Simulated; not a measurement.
# Y3Ga3Mg3, a composed functional: a self-consistent calculation at fixed positions

Program: an electronic-structure code (development build), plane waves with its own PAW datasets. The cell is a slab in vacuum. It was generated, and needn't be a real material.

## Input

Lengths are in Å, energies in eV and positions fractional. Keys for the starting density, mixing and convergence are left out.

```yaml
crystal:
  lattice:
    - [12.689494, 0.0, 0.0]
    - [0.09957, 4.371991, 0.0]
    - [0.0, 0.0, 11.36601]
  atoms:
    - { symbol: "Y", position: [0.863719, 0.491676, 0.281639] }
    - { symbol: "Y", position: [0.076654, 0.491045, 0.047691] }
    - { symbol: "Y", position: [0.643142, 0.494237, 0.049183] }
    - { symbol: Ga, position: [0.694475, 0.004877, 0.23715] }
    - { symbol: Ga, position: [0.027464, 0.003006, 0.23358] }
    - { symbol: Ga, position: [0.356962, 0.508497, 0.225018] }
    - { symbol: Mg, position: [0.861756, 0.010964, 0.070002] }
    - { symbol: Mg, position: [0.237186, 0.003733, 0.152665] }
    - { symbol: Mg, position: [0.478461, 0.005708, 0.157327] }
kpoints:
  mp_grid: { grid: [2, 4, 1], shift: [0.0, 0.0, 0.0] }
magnetization:
  spin_polarized: false
scf:
  occupations: { method: methfessel_paxton, width: 0.2425 }
  lower_state_search: "off"
hamiltonian:
  pseudopotentials: { kind: paw }
  xc: { exchange: { rpbe: 0.82, pbe: 0.18 }, correlation: vwn5 }
basis:
  ecutwfc: 420
```

## Result

- Free energy: -28976.7899 eV per cell, -3219.6433 eV per atom (its zero depends on the PAW datasets)
- Energy extrapolated to zero smearing: -28976.7853 eV per cell
- Valence electrons: 102
- k-points at the start of the run: 6
- Spin: not polarised

Electrons near each atom are the smooth valence density's integral over a sphere (radii in Å: Y 1.40, Ga 1.40, Mg 1.40). The spheres may overlap, only waves up to 11 Å⁻¹ are summed, and the values aren't ionic charges.

| Atom | Electrons |
|---|---|
| Y 1 | 8.81 |
| Y 2 | 8.78 |
| Y 3 | 8.77 |
| Ga 4 | 11.93 |
| Ga 5 | 11.97 |
| Ga 6 | 11.82 |
| Mg 7 | 8.88 |
| Mg 8 | 8.91 |
| Mg 9 | 8.89 |

Long-wave Fourier components of the smooth valence density, as its integral over the cell times exp(-iG·r), in electrons:

| h k l | d, Å | Re | Im |
|---|---|---|---|
| 1 0 0 | 12.686 | 7.22 | 7.38 |
| 0 0 1 | 11.366 | 41.4 | -74.1 |
| 1 0 1 | 8.465 | 4.30 | -1.51 |
| 1 0 -1 | 8.465 | -0.65 | 3.95 |
| 2 0 0 | 6.343 | -0.50 | 2.69 |
| 0 0 2 | 5.683 | -28.7 | -38.0 |
| 2 0 1 | 5.539 | 8.94 | -5.11 |
| 2 0 -1 | 5.539 | -6.32 | -8.07 |
| 1 0 2 | 5.186 | -3.14 | 7.83 |
| 1 0 -2 | 5.186 | 9.19 | -0.59 |
| 0 1 0 | 4.372 | 13.8 | -2.09 |
| 2 0 2 | 4.233 | 0.25 | -12.4 |
| 2 0 -2 | 4.233 | 4.30 | -11.5 |
| 3 0 0 | 4.229 | 13.3 | -6.68 |

This state isn't known to be the ground state.
